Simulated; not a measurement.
# SeHI, r2SCAN: a self-consistent calculation at fixed positions

Program: an electronic-structure code (development build), plane waves with its own PAW datasets. The system is an isolated atom, molecule or cluster in a periodic box.

## Input

Lengths are in Å, energies in eV and positions fractional. Keys for the starting density, mixing and convergence are left out.

```yaml
crystal:
  lattice:
    - [10.738798, 0.0, 0.0]
    - [0.0, 8.289035, 0.0]
    - [0.0, 0.0, 8.78006]
  atoms:
    - { symbol: Se, position: [0.418262046, 0.537466203, 0.436666571] }
    - { symbol: H, position: [0.357019359, 0.462533797, 0.563333429] }
    - { symbol: I, position: [0.642980641, 0.50539862, 0.529319982] }
kpoints:
  mp_grid: { grid: [1, 1, 1], shift: [0.0, 0.0, 0.0] }
magnetization:
  spin_polarized: false
scf:
  occupations: { method: fixed }
  lower_state_search: "off"
hamiltonian:
  pseudopotentials: { kind: paw }
  xc: r2scan
basis:
  ecutwfc: 500
```

## Result

- Free energy: -13021.5370 eV per cell, -4340.5123 eV per atom (its zero depends on the PAW datasets)
- Valence electrons: 34
- k-points at the start of the run: 1
- Spin: not polarised

Electrons near each atom are the smooth valence density's integral over a sphere (radii in Å: Se 1.40, H 0.66, I 1.40). The spheres may overlap, only waves up to 11 Å⁻¹ are summed, and the values aren't ionic charges.

| Atom | Electrons |
|---|---|
| Se 1 | 15.10 |
| H 2 | 0.73 |
| I 3 | 15.03 |

Long-wave Fourier components of the smooth valence density, as its integral over the cell times exp(-iG·r), in electrons:

| h k l | d, Å | Re | Im |
|---|---|---|---|
| 1 0 0 | 10.739 | -24.2 | 4.42 |
| 0 0 1 | 8.780 | -30.4 | -2.66 |
| 0 1 0 | 8.289 | -31.1 | 3.84 |
| 1 0 1 | 6.797 | 16.9 | -1.38 |
| 1 0 -1 | 6.797 | 26.3 | -7.35 |
| 1 1 0 | 6.562 | 23.3 | -7.26 |
| 1 -1 0 | 6.562 | 21.1 | -1.00 |
| 0 1 1 | 6.027 | 29.0 | -0.99 |
| 0 1 -1 | 6.027 | 26.7 | -5.83 |
| 2 0 0 | 5.369 | 3.90 | -1.09 |
| 1 1 1 | 5.256 | -17.5 | 3.44 |
| 1 1 -1 | 5.256 | -24.1 | 10.3 |
| 1 -1 1 | 5.256 | -13.5 | -0.71 |
| 1 -1 -1 | 5.256 | -24.2 | 3.35 |

This state isn't known to be the ground state.
